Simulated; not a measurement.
# F6AuO2, PBE: a self-consistent calculation at fixed positions

Program: an electronic-structure code (development build), plane waves with its own PAW datasets. The cell is a slab in vacuum. It was generated, and needn't be a real material.

## Input

Lengths are in Å, energies in eV and positions fractional. Keys for the starting density, mixing and convergence are left out.

```yaml
crystal:
  lattice:
    - [6.283717, 0.0, 0.0]
    - [2.100153, 6.724235, 0.0]
    - [0.0, 0.0, 12.039223]
  atoms:
    - { symbol: F, position: [0.615778, 0.917585, 0.224746] }
    - { symbol: F, position: [0.760988, 0.352677, 0.19499] }
    - { symbol: Au, position: [0.692192, 0.625665, 0.205118] }
    - { symbol: F, position: [0.128523, 0.005459, 0.118334] }
    - { symbol: F, position: [0.59908, 0.669285, 0.061355] }
    - { symbol: O, position: [0.414162, 0.268791, 0.105151] }
    - { symbol: O, position: [0.324311, 0.414678, 0.073568] }
    - { symbol: F, position: [0.731444, 0.062157, 0.012015] }
    - { symbol: F, position: [0.978601, 0.616177, 0.167225] }
kpoints:
  mp_grid: { grid: [3, 3, 1], shift: [0.5, 0.5, 0.0] }
magnetization:
  spin_polarized: false
scf:
  occupations: { method: fermi_dirac }
  lower_state_search: "off"
hamiltonian:
  pseudopotentials: { kind: paw }
  xc: pbe
basis:
  ecutwfc: 420
```

## Result

- Free energy: -19112.2035 eV per cell, -2123.5782 eV per atom (its zero depends on the PAW datasets)
- Energy extrapolated to zero smearing: -19111.9698 eV per cell
- Valence electrons: 73
- k-points at the start of the run: 5
- Spin: not polarised

Electrons near each atom are the smooth valence density's integral over a sphere (radii in Å: F 0.96, Au 1.40, O 0.95). The spheres may overlap, only waves up to 11 Å⁻¹ are summed, and the values aren't ionic charges.

| Atom | Electrons |
|---|---|
| F 1 | 6.60 |
| F 2 | 6.68 |
| Au 3 | 18.52 |
| F 4 | 6.37 |
| F 5 | 6.67 |
| O 6 | 6.21 |
| O 7 | 6.25 |
| F 8 | 6.37 |
| F 9 | 6.68 |

Long-wave Fourier components of the smooth valence density, as its integral over the cell times exp(-iG·r), in electrons:

| h k l | d, Å | Re | Im |
|---|---|---|---|
| 0 0 1 | 12.039 | 40.2 | -50.7 |
| 0 1 0 | 6.724 | -10.2 | 9.15 |
| 0 0 2 | 6.020 | -12.1 | -42.3 |
| 1 0 0 | 5.998 | -12.1 | 25.3 |
| 0 1 1 | 5.871 | 7.87 | 12.0 |
| 0 1 -1 | 5.871 | -13.0 | -11.4 |
| 1 0 1 | 5.369 | 13.4 | 14.5 |
| 1 0 -1 | 5.369 | -27.0 | 0.89 |
| 1 1 0 | 5.335 | -10.4 | -8.62 |
| 1 1 1 | 4.878 | -14.2 | 12.5 |
| 1 1 -1 | 4.878 | 11.3 | -9.34 |
| 0 1 2 | 4.485 | 13.6 | -1.88 |
| 0 1 -2 | 4.485 | 6.63 | -20.3 |
| 1 0 2 | 4.249 | 5.15 | -11.6 |

This state isn't known to be the ground state.
